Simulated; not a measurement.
# O6Ba2YRu, a composed functional: a self-consistent calculation at fixed positions

Program: an electronic-structure code (development build), plane waves with its own PAW datasets. The cell matches entry 1529601 of the Crystallography Open Database, at 1.032 times its volume per atom.

## Input

Lengths are in Å, energies in eV and positions fractional. Keys for the starting density, mixing and convergence are left out.

```yaml
crystal:
  lattice:
    - [0.0, 4.212832, 4.212832]
    - [4.212832, 0.0, 4.212832]
    - [4.212832, 4.212832, 0.0]
  atoms:
    - { symbol: O, position: [0.7343, 0.2657, 0.2657] }
    - { symbol: O, position: [0.2657, 0.7343, 0.2657] }
    - { symbol: O, position: [0.2657, 0.7343, 0.7343] }
    - { symbol: O, position: [0.7343, 0.2657, 0.7343] }
    - { symbol: O, position: [0.2657, 0.2657, 0.7343] }
    - { symbol: O, position: [0.7343, 0.7343, 0.2657] }
    - { symbol: Ba, position: [0.25, 0.25, 0.25] }
    - { symbol: Ba, position: [0.75, 0.75, 0.75] }
    - { symbol: "Y", position: [0.0, 0.0, 0.0] }
    - { symbol: Ru, position: [0.5, 0.5, 0.5] }
kpoints:
  mp_grid: { grid: [2, 2, 2], shift: [0, 0, 0] }
magnetization:
  spin_polarized: false
scf:
  occupations: { method: fermi_dirac }
hamiltonian:
  pseudopotentials: { kind: paw }
  xc:
    exchange: pbe
    correlation: pbe
    exx: [{ coeff: 0.168, omega: 0.881 }, { coeff: 0.087 }]
basis:
  ecutwfc: 420
```

## Result

The hybrid ran on the mesh above. Its free energy and density were then corrected to a 4×4×4 mesh, by adding the change that a PBE run showed between the two meshes.

- Free energy: -25046.7665 eV per cell, -2504.6766 eV per atom (its zero depends on the PAW datasets)
- Valence electrons: 83
- k-points at the start of the run: 3
- Spin: not polarised

Electrons near each atom are the smooth valence density's integral over a sphere (radii in Å: O 0.95, Ba 1.40, Y 1.40, Ru 1.40). The spheres may overlap, only waves up to 11 Å⁻¹ are summed, and the values aren't ionic charges.

| Atom | Electrons |
|---|---|
| O 1 | 5.68 |
| O 2 | 5.68 |
| O 3 | 5.68 |
| O 4 | 5.68 |
| O 5 | 5.68 |
| O 6 | 5.68 |
| Ba 7 | 7.34 |
| Ba 8 | 7.34 |
| Y 9 | 9.14 |
| Ru 10 | 15.73 |

Long-wave Fourier components of the smooth valence density, as its integral over the cell times exp(-iG·r), in electrons:

| h k l | d, Å | Re | Im |
|---|---|---|---|
| 0 0 1 | 4.865 | -8.06 | 0.00 |
| 0 1 0 | 4.865 | -8.06 | 0.00 |
| 1 0 0 | 4.865 | -8.06 | 0.00 |
| 1 1 1 | 4.865 | -8.06 | 0.00 |
| 0 1 1 | 4.213 | 18.8 | 0.00 |
| 1 0 1 | 4.213 | 18.8 | 0.00 |
| 1 1 0 | 4.213 | 18.8 | 0.00 |
| 0 1 -1 | 2.979 | 12.6 | 0.00 |
| 1 0 -1 | 2.979 | 12.6 | 0.00 |
| 1 1 2 | 2.979 | 12.6 | 0.00 |
| 1 2 1 | 2.979 | 12.6 | 0.00 |
| 1 -1 0 | 2.979 | 12.6 | 0.00 |
| 2 1 1 | 2.979 | 12.6 | 0.00 |
| 0 1 2 | 2.540 | -2.90 | 0.00 |

This state isn't known to be the ground state.
